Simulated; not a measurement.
# Sr4B23, a composed functional: a self-consistent calculation at fixed positions

Program: an electronic-structure code (development build), plane waves with its own PAW datasets. The cell is a crystal's, with a point defect. It was generated, and needn't be a real material.

## Input

Lengths are in Å, energies in eV and positions fractional. Keys for the starting density, mixing and convergence are left out.

```yaml
crystal:
  lattice:
    - [8.591674, 4.311303, 0.001537]
    - [0.086749, 8.449107, -0.284811]
    - [0.071971, -0.142405, 4.423356]
  atoms:
    - { symbol: Sr, position: [0.021796, 0.991738, 0.99085] }
    - { symbol: Sr, position: [0.981528, 0.505948, 0.960314] }
    - { symbol: Sr, position: [0.509873, 0.258143, 0.99178] }
    - { symbol: Sr, position: [0.49527, 0.743107, 0.9975] }
    - { symbol: B, position: [0.265661, 0.121681, 0.151612] }
    - { symbol: B, position: [0.282554, 0.641863, 0.196231] }
    - { symbol: B, position: [0.754846, 0.389592, 0.221973] }
    - { symbol: B, position: [0.737738, 0.869896, 0.211544] }
    - { symbol: B, position: [0.219213, 0.15595, 0.827774] }
    - { symbol: B, position: [0.239432, 0.633068, 0.763441] }
    - { symbol: B, position: [0.747059, 0.367699, 0.834481] }
    - { symbol: B, position: [0.750897, 0.864572, 0.827397] }
    - { symbol: B, position: [0.124061, 0.170443, 0.466327] }
    - { symbol: B, position: [0.075506, 0.721742, 0.491476] }
    - { symbol: B, position: [0.608703, 0.951472, 0.534676] }
    - { symbol: B, position: [0.403826, 0.039285, 0.519063] }
    - { symbol: B, position: [0.402609, 0.52105, 0.499533] }
    - { symbol: B, position: [0.871549, 0.312055, 0.47809] }
    - { symbol: B, position: [0.898143, 0.813386, 0.456131] }
    - { symbol: B, position: [0.222827, 0.498702, 0.489343] }
    - { symbol: B, position: [0.267278, 0.978392, 0.46412] }
    - { symbol: B, position: [0.757793, 0.220344, 0.503165] }
    - { symbol: B, position: [0.751772, 0.706473, 0.514427] }
    - { symbol: B, position: [0.231792, 0.277406, 0.511265] }
    - { symbol: B, position: [0.242728, 0.778896, 0.491487] }
    - { symbol: B, position: [0.770401, 0.026381, 0.502118] }
    - { symbol: B, position: [0.726316, 0.56162, 0.579801] }
kpoints:
  mp_grid: { grid: [2, 3, 4], shift: [0.0, 0.5, 0.5] }
magnetization:
  spin_polarized: false
scf:
  occupations: { method: fermi_dirac }
  lower_state_search: "off"
hamiltonian:
  pseudopotentials: { kind: paw }
  xc: { exchange: r2scan, correlation: pbe }
basis:
  ecutwfc: 500
```

## Result

- Free energy: -17821.2031 eV per cell, -660.0446 eV per atom (its zero depends on the PAW datasets)
- Energy extrapolated to zero smearing: -17821.1390 eV per cell
- Valence electrons: 109
- k-points at the start of the run: 12
- Spin: not polarised

Electrons near each atom are the smooth valence density's integral over a sphere (radii in Å: Sr 1.40, B 1.15). The spheres may overlap, only waves up to 11 Å⁻¹ are summed, and the values aren't ionic charges.

| Atom | Electrons |
|---|---|
| Sr 1 | 8.02 |
| Sr 2 | 8.04 |
| Sr 3 | 8.01 |
| Sr 4 | 8.06 |
| B 5 | 3.29 |
| B 6 | 3.11 |
| B 7 | 3.19 |
| B 8 | 3.28 |
| B 9 | 3.32 |
| B 10 | 3.30 |
| B 11 | 3.01 |
| B 12 | 3.08 |
| B 13 | 3.41 |
| B 14 | 3.34 |
| B 15 | 3.23 |
| B 16 | 3.15 |
| B 17 | 2.90 |
| B 18 | 3.40 |
| B 19 | 3.49 |
| B 20 | 3.28 |
| B 21 | 3.54 |
| B 22 | 3.33 |
| B 23 | 3.49 |
| B 24 | 3.23 |
| B 25 | 3.38 |
| B 26 | 3.35 |
| B 27 | 3.31 |

Long-wave Fourier components of the smooth valence density, as its integral over the cell times exp(-iG·r), in electrons:

| h k l | d, Å | Re | Im |
|---|---|---|---|
| 1 0 0 | 8.543 | 2.12 | -0.72 |
| 1 1 0 | 7.630 | -0.84 | -1.55 |
| 0 1 0 | 7.498 | 2.03 | 2.67 |
| 2 1 0 | 4.769 | -0.88 | -3.08 |
| 1 -1 0 | 4.673 | -0.02 | -1.38 |
| 0 0 1 | 4.414 | 0.77 | 2.29 |
| 2 0 0 | 4.272 | -3.45 | 0.60 |
| 1 2 0 | 4.217 | 0.95 | -0.18 |
| 1 0 1 | 3.977 | -3.45 | 1.73 |
| 0 1 -1 | 3.933 | -2.41 | 0.76 |
| 1 1 -1 | 3.897 | 2.21 | -0.61 |
| 1 0 -1 | 3.868 | -0.98 | 0.06 |
| 2 2 0 | 3.815 | -0.20 | 3.23 |
| 0 2 0 | 3.749 | -1.90 | -1.19 |

This state isn't known to be the ground state.
